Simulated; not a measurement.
# SBeO4, PBE: a self-consistent calculation at fixed positions

Program: an electronic-structure code (development build), plane waves with its own PAW datasets. The cell is disordered. It was generated, and needn't be a real material.

## Input

Lengths are in Å, energies in eV and positions fractional. Keys for the starting density, mixing and convergence are left out.

```yaml
crystal:
  lattice:
    - [3.859343, 0.478398, 3.550201]
    - [-0.289615, 4.087366, 0.096075]
    - [-1.358945, -0.257058, 3.485583]
  atoms:
    - { symbol: S, position: [0.611572, 0.11677, 0.718915] }
    - { symbol: Be, position: [0.03441, 0.483871, 0.567577] }
    - { symbol: O, position: [0.814946, 0.816979, 0.115499] }
    - { symbol: O, position: [0.50822, 0.485874, 0.275554] }
    - { symbol: O, position: [0.280561, 0.96082, 0.436115] }
    - { symbol: O, position: [0.122781, 0.142877, 0.019494] }
kpoints:
  mp_grid: { grid: [4, 5, 5], shift: [0.5, 0.5, 0.0] }
magnetization:
  spin_polarized: false
scf:
  occupations: { method: fermi_dirac }
  lower_state_search: "off"
hamiltonian:
  pseudopotentials: { kind: paw }
  xc: pbe
basis:
  ecutwfc: 420
```

## Result

- Free energy: -3248.2837 eV per cell, -541.3806 eV per atom (its zero depends on the PAW datasets)
- Energy extrapolated to zero smearing: -3248.2101 eV per cell
- Valence electrons: 32
- k-points at the start of the run: 50
- Spin: not polarised

Electrons near each atom are the smooth valence density's integral over a sphere (radii in Å: S 1.32, Be 1.31, O 0.95). The spheres may overlap, only waves up to 11 Å⁻¹ are summed, and the values aren't ionic charges.

| Atom | Electrons |
|---|---|
| S 1 | 4.66 |
| Be 2 | 0.97 |
| O 3 | 5.24 |
| O 4 | 5.23 |
| O 5 | 5.23 |
| O 6 | 5.24 |

Long-wave Fourier components of the smooth valence density, as the integral over the cell of the density times exp(-iG·r), in electrons:

| h k l | d, Å | Re | Im |
|---|---|---|---|
| 1 0 0 | 4.912 | -2.64 | -1.29 |
| 0 1 0 | 4.089 | 7.00 | -1.07 |
| 1 0 1 | 3.503 | 5.35 | 5.17 |
| 0 0 1 | 3.503 | 2.07 | -6.99 |
| 1 1 0 | 3.251 | 0.57 | -2.84 |
| 1 -1 0 | 3.045 | 8.30 | -3.91 |
| 0 1 -1 | 2.719 | -2.74 | -3.29 |
| 1 1 1 | 2.666 | -4.83 | -0.91 |
| 1 -1 1 | 2.655 | 6.36 | -4.36 |
| 0 1 1 | 2.605 | 3.72 | 1.41 |
| 2 0 1 | 2.466 | 3.72 | -2.83 |
| 1 0 -1 | 2.466 | 5.42 | 1.60 |
| 2 0 0 | 2.456 | -1.86 | -1.52 |
| 1 1 -1 | 2.174 | -1.76 | 3.19 |

This state isn't known to be the ground state.
